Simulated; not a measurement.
# Li2Ti4O8, PBE: a self-consistent calculation at fixed positions

Program: an electronic-structure code (development build), plane waves with its own PAW datasets. The cell is a slab in vacuum. It was generated, and needn't be a real material.

## Input

Lengths are in Å, energies in eV and positions fractional. Keys for the starting density, mixing and convergence are left out.

```yaml
crystal:
  lattice:
    - [5.900314, 0.0, 0.0]
    - [0.050173, 8.227516, 0.0]
    - [0.0, 0.0, 10.177306]
  atoms:
    - { symbol: Li, position: [0.896758, 0.102744, 0.066564] }
    - { symbol: Li, position: [0.369914, 0.359128, 0.057687] }
    - { symbol: Ti, position: [0.135876, 0.744709, 0.065466] }
    - { symbol: Ti, position: [0.387364, 0.977945, 0.193399] }
    - { symbol: Ti, position: [0.877052, 0.480886, 0.190994] }
    - { symbol: Ti, position: [0.641821, 0.739721, 0.063262] }
    - { symbol: O, position: [0.661406, 0.496456, 0.062878] }
    - { symbol: O, position: [0.87927, 0.251312, 0.226227] }
    - { symbol: O, position: [0.402756, 0.215607, 0.230878] }
    - { symbol: O, position: [0.19438, 0.966612, 0.06] }
    - { symbol: O, position: [0.90124, 0.708736, 0.19239] }
    - { symbol: O, position: [0.61118, 0.954226, 0.059032] }
    - { symbol: O, position: [0.097161, 0.5129, 0.066234] }
    - { symbol: O, position: [0.384699, 0.739743, 0.189011] }
kpoints:
  mp_grid: { grid: [3, 3, 1], shift: [0.0, 0.0, 0.0] }
magnetization:
  spin_polarized: false
scf:
  occupations: { method: fermi_dirac }
  lower_state_search: "off"
hamiltonian:
  pseudopotentials: { kind: paw }
  xc: pbe
basis:
  ecutwfc: 420
```

## Result

- Free energy: -14955.5744 eV per cell, -1068.2553 eV per atom (its zero depends on the PAW datasets)
- Energy extrapolated to zero smearing: -14955.4232 eV per cell
- Valence electrons: 102
- k-points at the start of the run: 5
- Spin: not polarised

Electrons near each atom are the smooth valence density's integral over a sphere (radii in Å: Li 1.40, Ti 1.40, O 0.95). The spheres may overlap, only waves up to 11 Å⁻¹ are summed, and the values aren't ionic charges.

| Atom | Electrons |
|---|---|
| Li 1 | 2.84 |
| Li 2 | 2.81 |
| Ti 3 | 11.92 |
| Ti 4 | 11.89 |
| Ti 5 | 12.10 |
| Ti 6 | 11.83 |
| O 7 | 5.70 |
| O 8 | 5.52 |
| O 9 | 5.46 |
| O 10 | 5.78 |
| O 11 | 5.76 |
| O 12 | 5.76 |
| O 13 | 5.73 |
| O 14 | 5.73 |

Long-wave Fourier components of the smooth valence density, as its integral over the cell times exp(-iG·r), in electrons:

| h k l | d, Å | Re | Im |
|---|---|---|---|
| 0 0 1 | 10.177 | 61.5 | -64.0 |
| 0 1 0 | 8.227 | -1.72 | 21.0 |
| 0 1 1 | 6.398 | 5.57 | 22.6 |
| 0 1 -1 | 6.398 | -8.61 | 20.4 |
| 1 0 0 | 5.900 | -0.79 | 0.55 |
| 1 0 1 | 5.104 | 0.20 | 0.49 |
| 1 0 -1 | 5.104 | -0.74 | -0.21 |
| 0 0 2 | 5.089 | -0.91 | -56.4 |
| 1 1 0 | 4.809 | -14.1 | -16.1 |
| 1 -1 0 | 4.781 | -19.3 | -13.9 |
| 1 1 1 | 4.348 | -19.2 | 5.14 |
| 1 1 -1 | 4.348 | 8.01 | -18.3 |
| 0 1 2 | 4.328 | 17.2 | 17.0 |
| 0 1 -2 | 4.328 | -17.7 | 12.9 |

This state isn't known to be the ground state.
